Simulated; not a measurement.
# TaS2, r2SCAN: a self-consistent calculation at fixed positions

Program: an electronic-structure code (development build), plane waves with its own PAW datasets. The cell is a slab in vacuum. It was generated, and needn't be a real material.

## Input

Lengths are in Å, energies in eV and positions fractional. Keys for the starting density, mixing and convergence are left out.

```yaml
crystal:
  lattice:
    - [3.263085, 0.0, 0.0]
    - [-0.625018, 11.718189, 0.0]
    - [0.0, 0.0, 13.720303]
  atoms:
    - { symbol: Ta, position: [0.701795, 0.01026, 0.060214] }
    - { symbol: S, position: [0.26152, 0.205884, 0.117523] }
    - { symbol: S, position: [0.149727, 0.827571, 0.151828] }
kpoints:
  mp_grid: { grid: [6, 2, 1], shift: [0.0, 0.0, 0.0] }
magnetization:
  spin_polarized: false
scf:
  occupations: { method: fermi_dirac }
  lower_state_search: "off"
hamiltonian:
  pseudopotentials: { kind: paw }
  xc: r2scan
basis:
  ecutwfc: 500
```

## Result

- Free energy: -11751.3038 eV per cell, -3917.1013 eV per atom (its zero depends on the PAW datasets)
- Energy extrapolated to zero smearing: -11751.2560 eV per cell
- Valence electrons: 25
- k-points at the start of the run: 8
- Spin: not polarised

Electrons near each atom are the smooth valence density's integral over a sphere (radii in Å: Ta 1.40, S 1.32). The spheres may overlap, only waves up to 11 Å⁻¹ are summed, and the values aren't ionic charges.

| Atom | Electrons |
|---|---|
| Ta 1 | 10.48 |
| S 2 | 4.92 |
| S 3 | 4.90 |

Long-wave Fourier components of the smooth valence density, as its integral over the cell times exp(-iG·r), in electrons:

| h k l | d, Å | Re | Im |
|---|---|---|---|
| 0 0 1 | 13.720 | 19.1 | -13.3 |
| 0 1 0 | 11.718 | 16.3 | -1.24 |
| 0 1 1 | 8.911 | 13.5 | -9.28 |
| 0 1 -1 | 8.911 | 13.2 | 5.67 |
| 0 0 2 | 6.860 | 6.75 | -17.5 |
| 0 1 2 | 5.920 | 5.82 | -13.0 |
| 0 1 -2 | 5.920 | 7.91 | 8.34 |
| 0 2 0 | 5.859 | 3.39 | 0.11 |
| 0 2 1 | 5.388 | 5.73 | 0.26 |
| 0 2 -1 | 5.388 | 3.72 | -1.86 |
| 0 0 3 | 4.573 | -2.56 | -13.0 |
| 0 2 2 | 4.455 | 7.07 | -2.78 |
| 0 2 -2 | 4.455 | 6.61 | -1.60 |
| 0 1 3 | 4.260 | -1.29 | -10.7 |

This state isn't known to be the ground state.
